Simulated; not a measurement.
# EuCo2Te2, a composed functional: a self-consistent calculation at fixed positions

Program: an electronic-structure code (development build), plane waves with its own PAW datasets. The cell is a known structure type with other elements put in, at an estimated volume. It was generated, and needn't be a real material.

## Input

Lengths are in Å, energies in eV and positions fractional. Keys for the starting density, mixing and convergence are left out.

```yaml
crystal:
  lattice:
    - [0.0, 4.189343, 0.0]
    - [4.189343, 0.0, 0.0]
    - [2.094672, 2.094672, -6.137404]
  atoms:
    - { symbol: Eu, position: [0.0, 0.0, 0.0] }
    - { symbol: Co, position: [0.75, 0.25, 0.5] }
    - { symbol: Co, position: [0.25, 0.75, 0.5] }
    - { symbol: Te, position: [0.36109, 0.36109, 0.27782] }
    - { symbol: Te, position: [0.63891, 0.63891, 0.72218] }
kpoints:
  mp_grid: { grid: [5, 5, 3], shift: [0.0, 0.0, 0.5] }
magnetization:
  spin_polarized: false
scf:
  occupations: { method: fermi_dirac, width: 0.0125 }
  lower_state_search: "off"
hamiltonian:
  pseudopotentials: { kind: paw }
  xc: { exchange: { b88: 0.69, slater: 0.31 }, correlation: lyp }
basis:
  ecutwfc: 420
```

## Result

- Free energy: -32744.7176 eV per cell, -6548.9435 eV per atom (its zero depends on the PAW datasets)
- Energy extrapolated to zero smearing: -32744.7101 eV per cell
- Valence electrons: 83
- k-points at the start of the run: 24
- Spin: not polarised

Electrons near each atom are the smooth valence density's integral over a sphere (radii in Å: Eu 1.40, Co 1.39, Te 1.40). The spheres may overlap, only waves up to 11 Å⁻¹ are summed, and the values aren't ionic charges.

| Atom | Electrons |
|---|---|
| Eu 1 | 14.71 |
| Co 2 | 16.81 |
| Co 3 | 16.81 |
| Te 4 | 14.40 |
| Te 5 | 14.40 |

Long-wave Fourier components of the smooth valence density, as its integral over the cell times exp(-iG·r), in electrons:

| h k l | d, Å | Re | Im |
|---|---|---|---|
| 0 0 1 | 6.137 | -21.9 | 0.00 |
| 1 0 0 | 3.965 | -2.96 | 0.00 |
| 0 1 0 | 3.965 | -2.96 | 0.00 |
| 0 1 1 | 3.965 | -2.96 | 0.00 |
| 1 0 1 | 3.965 | -2.96 | 0.00 |
| 0 0 2 | 3.069 | 17.4 | 0.00 |
| 1 1 1 | 2.962 | 2.92 | 0.00 |
| 1 -1 0 | 2.962 | 2.92 | 0.00 |
| 0 1 -1 | 2.927 | 25.3 | 0.00 |
| 1 0 -1 | 2.927 | 25.3 | 0.00 |
| 0 1 2 | 2.927 | 25.3 | 0.00 |
| 1 0 2 | 2.927 | 25.3 | 0.00 |
| 1 1 0 | 2.668 | 29.4 | 0.00 |
| 1 1 2 | 2.668 | 29.4 | 0.00 |

This state isn't known to be the ground state.
